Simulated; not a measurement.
# TbSiAg3, a composed functional: a self-consistent calculation at fixed positions

Program: an electronic-structure code (development build), plane waves with its own PAW datasets. The cell is a known structure type with other elements put in, at an estimated volume. It was generated, and needn't be a real material.

## Input

Lengths are in Å, energies in eV and positions fractional. Keys for the starting density, mixing and convergence are left out.

```yaml
crystal:
  lattice:
    - [4.573764, 0.0, 0.0]
    - [0.0, 4.573764, 0.0]
    - [0.0, 0.0, 4.573764]
  atoms:
    - { symbol: Tb, position: [0.0, 0.0, 0.0] }
    - { symbol: Si, position: [0.5, 0.5, 0.5] }
    - { symbol: Ag, position: [0.0, 0.5, 0.5] }
    - { symbol: Ag, position: [0.5, 0.0, 0.5] }
    - { symbol: Ag, position: [0.5, 0.5, 0.0] }
kpoints:
  mp_grid: { grid: [4, 4, 4], shift: [0.0, 0.0, 0.0] }
magnetization:
  spin_polarized: false
scf:
  occupations: { method: gaussian, width: 0.1152 }
hamiltonian:
  pseudopotentials: { kind: paw }
  xc: { exchange: r2scan, correlation: pbesol }
basis:
  ecutwfc: 500
```

## Result

- Free energy: -33440.1857 eV per cell, -6688.0371 eV per atom (its zero depends on the PAW datasets)
- Energy extrapolated to zero smearing: -33440.1524 eV per cell
- Valence electrons: 80
- k-points at the start of the run: 36 (the crystal's symmetry wasn't imposed)
- Spin: not polarised

Electrons near each atom are the smooth valence density's integral over a sphere (radii in Å: Tb 1.40, Si 1.40, Ag 1.40). The spheres may overlap, only waves up to 11 Å⁻¹ are summed, and the values aren't ionic charges.

| Atom | Electrons |
|---|---|
| Tb 1 | 16.71 |
| Si 2 | 4.44 |
| Ag 3 | 18.40 |
| Ag 4 | 18.40 |
| Ag 5 | 18.40 |

Long-wave Fourier components of the smooth valence density, as its integral over the cell times exp(-iG·r), in electrons:

| h k l | d, Å | Re | Im |
|---|---|---|---|
| 0 0 1 | 4.574 | -3.34 | 0.00 |
| 0 1 0 | 4.574 | -3.34 | 0.00 |
| 1 0 0 | 4.574 | -3.34 | 0.00 |
| 0 1 1 | 3.234 | 0.24 | 0.00 |
| 0 1 -1 | 3.234 | 0.24 | 0.00 |
| 1 0 1 | 3.234 | 0.23 | 0.00 |
| 1 0 -1 | 3.234 | 0.23 | 0.00 |
| 1 1 0 | 3.234 | 0.23 | 0.00 |
| 1 -1 0 | 3.234 | 0.24 | 0.00 |
| 1 1 1 | 2.641 | 43.8 | 0.00 |
| 1 1 -1 | 2.641 | 43.8 | 0.00 |
| 1 -1 1 | 2.641 | 43.8 | 0.00 |
| 1 -1 -1 | 2.641 | 43.8 | 0.00 |
| 0 0 2 | 2.287 | 38.9 | 0.00 |

This state isn't known to be the ground state.
